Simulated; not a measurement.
# Zr2, r2SCAN: a self-consistent calculation at fixed positions

Program: an electronic-structure code (development build), plane waves with its own PAW datasets. The system is an isolated atom, molecule or cluster in a periodic box.

## Input

Lengths are in Å, energies in eV and positions fractional. Keys for the starting density, mixing and convergence are left out.

```yaml
crystal:
  lattice:
    - [11.76744, 0.0, 0.0]
    - [0.0, 13.138414, 0.0]
    - [0.0, 0.0, 13.142632]
  atoms:
    - { symbol: Zr, position: [0.528649, 0.442256, 0.46459] }
    - { symbol: Zr, position: [0.81893, 0.325284, 0.323901] }
kpoints:
  mp_grid: { grid: [1, 1, 1], shift: [0.0, 0.0, 0.0] }
magnetization:
  spin_polarized: false
scf:
  occupations: { method: cold, width: 0.0432 }
  lower_state_search: "off"
hamiltonian:
  pseudopotentials: { kind: paw }
  xc: r2scan
basis:
  ecutwfc: 500
```

## Result

- Free energy: -8376.1534 eV per cell, -4188.0767 eV per atom (its zero depends on the PAW datasets)
- Energy extrapolated to zero smearing: -8376.1539 eV per cell
- Valence electrons: 24
- k-points at the start of the run: 1
- Spin: not polarised

Electrons near each atom are the smooth valence density's integral over a sphere (radii in Å: Zr 1.40). The spheres may overlap, only waves up to 11 Å⁻¹ are summed, and the values aren't ionic charges.

| Atom | Electrons |
|---|---|
| Zr 1 | 9.66 |
| Zr 2 | 9.66 |

Long-wave Fourier components of the smooth valence density, as its integral over the cell times exp(-iG·r), in electrons:

| h k l | d, Å | Re | Im |
|---|---|---|---|
| 0 0 1 | 13.143 | -16.2 | -12.7 |
| 0 1 0 | 13.138 | -15.8 | -14.2 |
| 1 0 0 | 11.767 | -6.41 | 12.3 |
| 0 1 1 | 9.292 | 2.63 | 14.8 |
| 0 1 -1 | 9.292 | 21.5 | 1.42 |
| 1 0 1 | 8.767 | 17.4 | -7.91 |
| 1 0 -1 | 8.767 | -0.89 | -4.73 |
| 1 1 0 | 8.766 | 17.1 | -6.48 |
| 1 -1 0 | 8.766 | -1.58 | -6.15 |
| 1 1 1 | 7.292 | -19.3 | -6.02 |
| 1 1 -1 | 7.292 | -5.90 | 9.75 |
| 1 -1 1 | 7.292 | -5.52 | 12.6 |
| 1 -1 -1 | 7.292 | -2.30 | -1.76 |
| 0 0 2 | 6.571 | 3.02 | 12.2 |

This state isn't known to be the ground state.
